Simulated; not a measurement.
# Ir2Sc2Y2Os4Si4, RPBE: a self-consistent calculation at fixed positions

Program: an electronic-structure code (development build), plane waves with its own PAW datasets. The cell is a stack of two films. It was generated, and needn't be a real material.

## Input

Lengths are in Å, energies in eV and positions fractional. Keys for the starting density, mixing and convergence are left out.

```yaml
crystal:
  lattice:
    - [4.423664, -0.014578, 0.083976]
    - [0.01233, -3.759827, 0.013687]
    - [0.299722, -0.057758, 15.668657]
  atoms:
    - { symbol: Ir, position: [0.650769, 0.321886, 0.051012] }
    - { symbol: Ir, position: [0.179359, 0.304245, 0.212404] }
    - { symbol: Sc, position: [0.163401, 0.893587, 0.078883] }
    - { symbol: Sc, position: [0.696442, 0.877786, 0.208283] }
    - { symbol: "Y", position: [0.766274, 0.918886, 0.482677] }
    - { symbol: "Y", position: [0.289763, 0.330024, 0.815131] }
    - { symbol: Os, position: [0.748354, 0.384953, 0.344896] }
    - { symbol: Os, position: [0.302381, 0.883262, 0.679913] }
    - { symbol: Os, position: [0.217865, 0.876333, 0.319725] }
    - { symbol: Os, position: [0.756101, 0.406476, 0.662897] }
    - { symbol: Si, position: [0.278242, 0.428865, 0.587524] }
    - { symbol: Si, position: [0.747527, 0.910501, 0.919054] }
    - { symbol: Si, position: [0.24126, 0.334719, 0.415113] }
    - { symbol: Si, position: [0.737144, 0.911742, 0.757265] }
kpoints:
  mp_grid: { grid: [4, 5, 2], shift: [0.5, 0.0, 0.0] }
magnetization:
  spin_polarized: false
scf:
  occupations: { method: fermi_dirac }
  lower_state_search: "off"
hamiltonian:
  pseudopotentials: { kind: paw }
  xc: rpbe
basis:
  ecutwfc: 420
```

## Result

- Free energy: -84038.8699 eV per cell, -6002.7764 eV per atom (its zero depends on the PAW datasets)
- Energy extrapolated to zero smearing: -84038.6927 eV per cell
- Valence electrons: 158
- k-points at the start of the run: 20
- Spin: not polarised

Electrons near each atom are the smooth valence density's integral over a sphere (radii in Å: Ir 1.40, Sc 1.40, Y 1.40, Os 1.40, Si 1.40). The spheres may overlap, only waves up to 11 Å⁻¹ are summed, and the values aren't ionic charges.

| Atom | Electrons |
|---|---|
| Ir 1 | 15.76 |
| Ir 2 | 16.20 |
| Sc 3 | 9.60 |
| Sc 4 | 9.80 |
| Y 5 | 8.93 |
| Y 6 | 9.00 |
| Os 7 | 14.96 |
| Os 8 | 15.22 |
| Os 9 | 15.21 |
| Os 10 | 15.04 |
| Si 11 | 3.87 |
| Si 12 | 3.08 |
| Si 13 | 3.97 |
| Si 14 | 4.07 |

Long-wave Fourier components of the smooth valence density, as its integral over the cell times exp(-iG·r), in electrons:

| h k l | d, Å | Re | Im |
|---|---|---|---|
| 0 0 1 | 15.660 | -7.71 | -22.1 |
| 0 0 2 | 7.830 | -31.0 | -17.1 |
| 0 0 3 | 5.220 | 29.3 | -10.8 |
| 1 0 0 | 4.421 | -3.33 | 0.77 |
| 1 0 1 | 4.298 | -4.17 | -14.3 |
| 1 0 -1 | 4.213 | -3.29 | 5.31 |
| 0 0 4 | 3.915 | -3.01 | -3.05 |
| 1 0 2 | 3.914 | -3.07 | 24.3 |
| 1 0 -2 | 3.789 | -3.79 | 17.5 |
| 0 1 0 | 3.760 | 3.89 | -13.6 |
| 0 1 1 | 3.662 | -3.92 | -14.0 |
| 0 1 -1 | 3.650 | 3.53 | -4.35 |
| 1 0 3 | 3.439 | 0.95 | 12.6 |
| 0 1 2 | 3.399 | -0.10 | -0.90 |

This state isn't known to be the ground state.
